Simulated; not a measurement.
# BeOI2, r2SCAN0: a self-consistent calculation at fixed positions

Program: an electronic-structure code (development build), plane waves with its own PAW datasets. The system is an isolated atom, molecule or cluster in a periodic box.

## Input

Lengths are in Å, energies in eV and positions fractional. Keys for the starting density, mixing and convergence are left out.

```yaml
crystal:
  lattice:
    - [13.746988, 0.0, 0.0]
    - [0.0, 13.746988, 0.0]
    - [0.0, 0.0, 13.746988]
  atoms:
    - { symbol: Be, position: [0.5, 0.5, 0.5] }
    - { symbol: O, position: [0.601726006, 0.5, 0.541790754] }
    - { symbol: I, position: [0.425988046, 0.628192465, 0.56081071] }
    - { symbol: I, position: [0.425988046, 0.371807535, 0.56081071] }
kpoints:
  mp_grid: { grid: [1, 1, 1], shift: [0, 0, 0] }
magnetization:
  spin_polarized: false
scf:
  occupations: { method: fermi_dirac }
hamiltonian:
  pseudopotentials: { kind: paw }
  xc: r2scan0
basis:
  ecutwfc: 500
```

## Result

- Free energy: -15713.5095 eV per cell, -3928.3774 eV per atom (its zero depends on the PAW datasets)
- Valence electrons: 42
- k-points at the start of the run: 1
- Spin: not polarised

Electrons near each atom are the smooth valence density's integral over a sphere (radii in Å: Be 1.31, O 0.95, I 1.40). The spheres may overlap, only waves up to 11 Å⁻¹ are summed, and the values aren't ionic charges.

| Atom | Electrons |
|---|---|
| Be 1 | 3.20 |
| O 2 | 5.41 |
| I 3 | 15.07 |
| I 4 | 15.07 |

Long-wave Fourier components of the smooth valence density, as its integral over the cell times exp(-iG·r), in electrons:

| h k l | d, Å | Re | Im |
|---|---|---|---|
| 0 0 1 | 13.747 | -38.2 | 13.9 |
| 0 1 0 | 13.747 | -30.6 | 0.00 |
| 1 0 0 | 13.747 | -36.1 | -11.1 |
| 0 1 1 | 9.721 | 28.0 | -9.92 |
| 0 1 -1 | 9.721 | 28.0 | 9.92 |
| 1 0 1 | 9.721 | 37.2 | -2.15 |
| 1 0 -1 | 9.721 | 28.4 | 21.8 |
| 1 1 0 | 9.721 | 26.2 | 6.37 |
| 1 -1 0 | 9.721 | 26.2 | 6.37 |
| 1 1 1 | 7.937 | -26.6 | 2.92 |
| 1 1 -1 | 7.937 | -21.2 | -14.1 |
| 1 -1 1 | 7.937 | -26.6 | 2.92 |
| 1 -1 -1 | 7.937 | -21.2 | -14.1 |
| 0 0 2 | 6.873 | 28.3 | -23.9 |

This state isn't known to be the ground state.
